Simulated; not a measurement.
# YV2O8K3, a composed functional: a self-consistent calculation at fixed positions

Program: an electronic-structure code (development build), plane waves with its own PAW datasets. The cell is strained, with displaced atoms. It was generated, and needn't be a real material.

## Input

Lengths are in Å, energies in eV and positions fractional. Keys for the starting density, mixing and convergence are left out.

```yaml
crystal:
  lattice:
    - [5.84223469, -0.00083375, -0.08071193]
    - [-2.9218394, 4.98197391, 0.00696222]
    - [-0.1045682, -0.04995698, 7.50890811]
  atoms:
    - { symbol: "Y", position: [0.99916525, 0.99659908, 0.50148872] }
    - { symbol: V, position: [0.66258956, 0.32972174, 0.74756401] }
    - { symbol: V, position: [0.33663848, 0.66810023, 0.25153936] }
    - { symbol: O, position: [0.66042289, 0.32998748, 0.96089273] }
    - { symbol: O, position: [0.33409727, 0.66105269, 0.04374726] }
    - { symbol: O, position: [0.3474955, 0.17606155, 0.66927543] }
    - { symbol: O, position: [0.83064256, 0.1817264, 0.68322108] }
    - { symbol: O, position: [0.82470333, 0.65581459, 0.68063245] }
    - { symbol: O, position: [0.17310576, 0.34988109, 0.32485399] }
    - { symbol: O, position: [0.17508756, 0.80398611, 0.33073103] }
    - { symbol: O, position: [0.65534675, 0.82120725, 0.33623002] }
    - { symbol: K, position: [0.66849038, 0.33395471, 0.30554459] }
    - { symbol: K, position: [0.33764401, 0.66101016, 0.70589337] }
    - { symbol: K, position: [0.0031763, 0.99846205, 0.99931691] }
kpoints:
  mp_grid: { grid: [4, 4, 3], shift: [0.0, 0.0, 0.0] }
magnetization:
  spin_polarized: false
scf:
  occupations: { method: gaussian, width: 0.0399 }
  lower_state_search: "off"
hamiltonian:
  pseudopotentials: { kind: paw }
  xc:
    exchange: { pbe: { weight: 1.0, kappa: 0.526, mu: 0.1169 } }
    correlation: { pbe: { weight: 1.0, beta: 0.0355 } }
basis:
  ecutwfc: 420
```

## Result

- Free energy: -18606.7274 eV per cell, -1329.0520 eV per atom (its zero depends on the PAW datasets)
- Energy extrapolated to zero smearing: -18606.7274 eV per cell
- Valence electrons: 112
- k-points at the start of the run: 26
- Spin: not polarised

Electrons near each atom are the smooth valence density's integral over a sphere (radii in Å: Y 1.40, V 1.40, O 0.95, K 1.40). The spheres may overlap, only waves up to 11 Å⁻¹ are summed, and the values aren't ionic charges.

| Atom | Electrons |
|---|---|
| Y 1 | 9.26 |
| V 2 | 15.63 |
| V 3 | 15.99 |
| O 4 | 5.74 |
| O 5 | 5.81 |
| O 6 | 5.79 |
| O 7 | 5.76 |
| O 8 | 5.75 |
| O 9 | 5.76 |
| O 10 | 5.81 |
| O 11 | 5.78 |
| K 12 | 7.87 |
| K 13 | 7.87 |
| K 14 | 7.80 |

Long-wave Fourier components of the smooth valence density, as its integral over the cell times exp(-iG·r), in electrons:

| h k l | d, Å | Re | Im |
|---|---|---|---|
| 0 0 1 | 7.506 | -11.5 | 0.55 |
| 1 -1 0 | 5.040 | -3.93 | 0.52 |
| 1 0 0 | 5.037 | -4.91 | -0.07 |
| 0 1 0 | 4.981 | -5.54 | 0.25 |
| 1 0 -1 | 4.243 | 12.8 | -0.23 |
| 1 -1 -1 | 4.218 | -23.4 | -0.71 |
| 0 1 -1 | 4.176 | -23.5 | -1.16 |
| 1 -1 1 | 4.151 | 12.7 | 0.95 |
| 0 1 1 | 4.125 | 13.1 | 0.42 |
| 1 0 1 | 4.125 | -23.0 | -0.38 |
| 0 0 2 | 3.753 | -24.5 | 1.21 |
| 1 0 -2 | 3.055 | 19.0 | -0.33 |
| 1 -1 -2 | 3.035 | 16.2 | -0.21 |
| 0 1 -2 | 3.017 | 17.1 | 0.49 |

This state isn't known to be the ground state.
